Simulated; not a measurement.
# F3BaTi, a composed functional: a self-consistent calculation at fixed positions

Program: an electronic-structure code (development build), plane waves with its own PAW datasets. The cell is a known structure type with other elements put in, at an estimated volume. It was generated, and needn't be a real material.

## Input

Lengths are in Å, energies in eV and positions fractional. Keys for the starting density, mixing and convergence are left out.

```yaml
crystal:
  lattice:
    - [4.232053, 0.0, 0.0]
    - [0.0, 4.232053, 0.0]
    - [0.0, 0.0, 4.232053]
  atoms:
    - { symbol: F, position: [0.5, 0.0, 0.0] }
    - { symbol: F, position: [0.0, 0.5, 0.0] }
    - { symbol: F, position: [0.0, 0.0, 0.5] }
    - { symbol: Ba, position: [0.5, 0.5, 0.5] }
    - { symbol: Ti, position: [0.0, 0.0, 0.0], spin: 1.0 }
kpoints:
  mp_grid: { grid: [3, 3, 3], shift: [0, 0, 0] }
magnetization:
  spin_polarized: true
scf:
  occupations: { method: methfessel_paxton, width: 0.019 }
hamiltonian:
  pseudopotentials: { kind: paw }
  xc:
    exchange: pbe
    correlation: pbe
    exx: { coeff: 0.459, omega: 0.23 }
basis:
  ecutwfc: 420
```

## Result

The hybrid ran on the mesh above. Its free energy and density were then corrected to a 4×4×4 mesh, by adding the change that a PBE run showed between the two meshes.

- Free energy: -10887.1593 eV per cell, -2177.4319 eV per atom (its zero depends on the PAW datasets)
- Valence electrons: 43
- k-points at the start of the run: 4
- Spin: collinear
- Total spin moment of the cell: about 2.7 μB

Electrons near each atom are the smooth valence density's integral over a sphere (radii in Å: F 0.96, Ba 1.40, Ti 1.40). The spheres may overlap, only waves up to 11 Å⁻¹ are summed, and the values aren't ionic charges. The spin moments are the program's own, from other spheres that don't overlap.

| Atom | Electrons | Spin moment, μB |
|---|---|---|
| F 1 | 6.81 | 0.05 |
| F 2 | 6.81 | 0.05 |
| F 3 | 6.81 | 0.05 |
| Ba 4 | 7.30 | 0.08 |
| Ti 5 | 11.39 | 1.71 |

Long-wave Fourier components of the smooth valence density, as its integral over the cell times exp(-iG·r), in electrons:

| h k l | d, Å | Re | Im |
|---|---|---|---|
| 0 0 1 | 4.232 | 10.1 | 0.00 |
| 0 1 0 | 4.232 | 10.1 | 0.00 |
| 1 0 0 | 4.232 | 10.1 | 0.00 |
| 0 1 1 | 2.993 | 5.40 | 0.00 |
| 0 1 -1 | 2.993 | 5.40 | 0.00 |
| 1 0 1 | 2.993 | 5.40 | 0.00 |
| 1 0 -1 | 2.993 | 5.40 | 0.00 |
| 1 1 0 | 2.993 | 5.40 | 0.00 |
| 1 -1 0 | 2.993 | 5.40 | 0.00 |
| 1 1 1 | 2.443 | -10.4 | 0.00 |
| 1 1 -1 | 2.443 | -10.4 | 0.00 |
| 1 -1 1 | 2.443 | -10.4 | 0.00 |
| 1 -1 -1 | 2.443 | -10.4 | 0.00 |
| 0 0 2 | 2.116 | 19.4 | 0.00 |

This state isn't known to be the ground state.
